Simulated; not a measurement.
# Cr, a composed functional: a self-consistent calculation at fixed positions

Program: an electronic-structure code (development build), plane waves with its own PAW datasets. The system is an isolated atom, molecule or cluster in a periodic box.

## Input

Lengths are in Å, energies in eV and positions fractional. Keys for the starting density, mixing and convergence are left out.

```yaml
crystal:
  lattice:
    - [10.029709, 0.0, 0.0]
    - [0.0, 10.254314, 0.0]
    - [0.0, 0.0, 9.905311]
  atoms:
    - { symbol: Cr, position: [0.94899, 0.734446, 0.357867] }
kpoints:
  mp_grid: { grid: [1, 1, 1], shift: [0.0, 0.0, 0.0] }
magnetization:
  spin_polarized: false
scf:
  occupations: { method: cold, width: 0.0173 }
  lower_state_search: "off"
hamiltonian:
  pseudopotentials: { kind: paw }
  xc: { exchange: r2scan, correlation: pbe }
basis:
  ecutwfc: 500
```

## Result

- Free energy: -3373.1065 eV per cell, -3373.1065 eV per atom (its zero depends on the PAW datasets)
- Energy extrapolated to zero smearing: -3373.1071 eV per cell
- Valence electrons: 14
- k-points at the start of the run: 1
- Spin: not polarised

Electrons near each atom are the smooth valence density's integral over a sphere (radii in Å: Cr 1.40). The spheres may overlap, only waves up to 11 Å⁻¹ are summed, and the values aren't ionic charges.

| Atom | Electrons |
|---|---|
| Cr 1 | 12.42 |

Long-wave Fourier components of the smooth valence density, as its integral over the cell times exp(-iG·r), in electrons:

| h k l | d, Å | Re | Im |
|---|---|---|---|
| 0 1 0 | 10.254 | -1.30 | 13.3 |
| 1 0 0 | 10.030 | 12.6 | 4.19 |
| 0 0 1 | 9.905 | -8.32 | -10.3 |
| 1 1 0 | 7.170 | -5.15 | 11.6 |
| 1 -1 0 | 7.170 | 2.80 | -12.4 |
| 0 1 1 | 7.124 | 10.6 | -6.94 |
| 0 1 -1 | 7.124 | -9.05 | -8.87 |
| 1 0 1 | 7.048 | -4.42 | -11.8 |
| 1 0 -1 | 7.048 | -10.6 | 6.85 |
| 1 1 1 | 5.808 | 11.7 | -3.11 |
| 1 1 -1 | 5.808 | -5.54 | -10.8 |
| 1 -1 1 | 5.808 | -10.9 | 5.33 |
| 1 -1 -1 | 5.808 | 7.53 | 9.50 |
| 0 2 0 | 5.127 | -11.5 | -2.28 |

A later search on this cell and these settings reached a state 58 meV per atom lower, so the state above isn't the ground state.
